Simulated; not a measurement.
# O8B2SnCa, PBE: a self-consistent calculation at fixed positions

Program: an electronic-structure code (development build), plane waves with its own PAW datasets. The system is an isolated atom, molecule or cluster in a periodic box.

## Input

Lengths are in Å, energies in eV and positions fractional. Keys for the starting density, mixing and convergence are left out.

```yaml
crystal:
  lattice:
    - [13.725528, 0.0, 0.0]
    - [0.0, 13.89367, 0.0]
    - [0.0, 0.0, 14.006225]
  atoms:
    - { symbol: O, position: [0.435543328, 0.669001497, 0.523621604] }
    - { symbol: O, position: [0.472638958, 0.526587191, 0.671661414] }
    - { symbol: B, position: [0.419317873, 0.425689345, 0.49284384] }
    - { symbol: O, position: [0.422578014, 0.330998503, 0.47267523] }
    - { symbol: O, position: [0.335053339, 0.463918325, 0.528020444] }
    - { symbol: O, position: [0.590428343, 0.346385862, 0.59666652] }
    - { symbol: Sn, position: [0.546842811, 0.58501144, 0.561408167] }
    - { symbol: B, position: [0.664946661, 0.405705642, 0.576860791] }
    - { symbol: O, position: [0.622473895, 0.63988252, 0.451797326] }
    - { symbol: O, position: [0.496564951, 0.48440367, 0.471692742] }
    - { symbol: O, position: [0.660034678, 0.501255886, 0.597397554] }
    - { symbol: Ca, position: [0.571506839, 0.448760026, 0.328338586] }
kpoints:
  mp_grid: { grid: [1, 1, 1], shift: [0.0, 0.0, 0.0] }
magnetization:
  spin_polarized: false
scf:
  occupations: { method: fermi_dirac }
  lower_state_search: "off"
hamiltonian:
  pseudopotentials: { kind: paw }
  xc: pbe
basis:
  ecutwfc: 420
```

## Result

- Free energy: -12678.2482 eV per cell, -1056.5207 eV per atom (its zero depends on the PAW datasets)
- Energy extrapolated to zero smearing: -12677.9814 eV per cell
- Valence electrons: 78
- k-points at the start of the run: 1
- Spin: not polarised

Electrons near each atom are the smooth valence density's integral over a sphere (radii in Å: O 0.95, B 1.15, Sn 1.40, Ca 1.40). The spheres may overlap, only waves up to 11 Å⁻¹ are summed, and the values aren't ionic charges.

| Atom | Electrons |
|---|---|
| O 1 | 5.35 |
| O 2 | 5.35 |
| B 3 | 5.54 |
| O 4 | 5.63 |
| O 5 | 5.56 |
| O 6 | 5.64 |
| Sn 7 | 12.84 |
| B 8 | 4.37 |
| O 9 | 5.42 |
| O 10 | 5.91 |
| O 11 | 5.82 |
| Ca 12 | 8.22 |

Long-wave Fourier components of the smooth valence density, as its integral over the cell times exp(-iG·r), in electrons:

| h k l | d, Å | Re | Im |
|---|---|---|---|
| 0 0 1 | 14.006 | -64.5 | 8.85 |
| 0 1 0 | 13.894 | -61.7 | 0.09 |
| 1 0 0 | 13.726 | -63.3 | 9.48 |
| 0 1 1 | 9.864 | 47.7 | -8.69 |
| 0 1 -1 | 9.864 | 52.1 | 6.06 |
| 1 0 1 | 9.803 | 50.8 | -12.3 |
| 1 0 -1 | 9.803 | 52.9 | 0.55 |
| 1 1 0 | 9.764 | 47.5 | -9.29 |
| 1 -1 0 | 9.764 | 51.9 | -7.11 |
| 1 1 1 | 8.010 | -33.2 | 14.4 |
| 1 1 -1 | 8.010 | -40.0 | -0.13 |
| 1 -1 1 | 8.010 | -45.2 | 6.17 |
| 1 -1 -1 | 8.010 | -40.4 | 0.12 |
| 0 0 2 | 7.003 | 35.8 | -15.2 |

This state isn't known to be the ground state.
